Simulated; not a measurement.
# Se2Th, PBE: a self-consistent calculation at fixed positions

Program: an electronic-structure code (development build), plane waves with its own PAW datasets. The cell is a crystal's, with a point defect. It was generated, and needn't be a real material.

## Input

Lengths are in Å, energies in eV and positions fractional. Keys for the starting density, mixing and convergence are left out.

```yaml
crystal:
  lattice:
    - [-2.968433, -0.047871, 2.994027]
    - [2.935153, 0.018161, 2.960748]
    - [0.066032, 6.039209, -0.029711]
  atoms:
    - { symbol: Se, position: [0.017421, 0.989075, 0.514546] }
    - { symbol: Se, position: [0.434816, 0.513317, 0.036672] }
    - { symbol: Th, position: [0.026344, 0.014279, 0.042451] }
kpoints:
  mp_grid: { grid: [4, 4, 3], shift: [0.5, 0.5, 0.5] }
magnetization:
  spin_polarized: false
scf:
  occupations: { method: fermi_dirac, width: 0.0324 }
  lower_state_search: "off"
hamiltonian:
  pseudopotentials: { kind: paw }
  xc: pbe
basis:
  ecutwfc: 420
```

## Result

- Free energy: -24175.0878 eV per cell, -8058.3626 eV per atom (its zero depends on the PAW datasets)
- Energy extrapolated to zero smearing: -24175.0807 eV per cell
- Valence electrons: 44
- k-points at the start of the run: 24
- Spin: not polarised

Electrons near each atom are the smooth valence density's integral over a sphere (radii in Å: Se 1.40, Th 1.40). The spheres may overlap, only waves up to 11 Å⁻¹ are summed, and the values aren't ionic charges.

| Atom | Electrons |
|---|---|
| Se 1 | 14.91 |
| Se 2 | 15.24 |
| Th 3 | 8.55 |

Long-wave Fourier components of the smooth valence density, as the integral over the cell of the density times exp(-iG·r), in electrons:

| h k l | d, Å | Re | Im |
|---|---|---|---|
| 0 0 1 | 6.038 | 7.72 | -4.26 |
| 1 0 0 | 4.215 | 7.27 | -7.77 |
| 0 1 0 | 4.169 | 6.25 | 1.41 |
| 1 0 -1 | 3.494 | -16.5 | -6.47 |
| 0 1 1 | 3.445 | -18.5 | 2.18 |
| 1 0 1 | 3.420 | -18.8 | -1.95 |
| 0 1 -1 | 3.417 | -18.6 | -2.68 |
| 0 0 2 | 3.019 | 23.9 | -8.80 |
| 1 1 0 | 2.977 | 24.8 | 2.12 |
| 1 -1 0 | 2.951 | 23.9 | 2.96 |
| 1 1 -1 | 2.680 | 1.56 | 4.92 |
| 1 -1 -1 | 2.675 | 0.49 | 8.15 |
| 1 1 1 | 2.660 | 2.68 | 0.81 |
| 1 -1 1 | 2.629 | 2.78 | 4.26 |

This state isn't known to be the ground state.
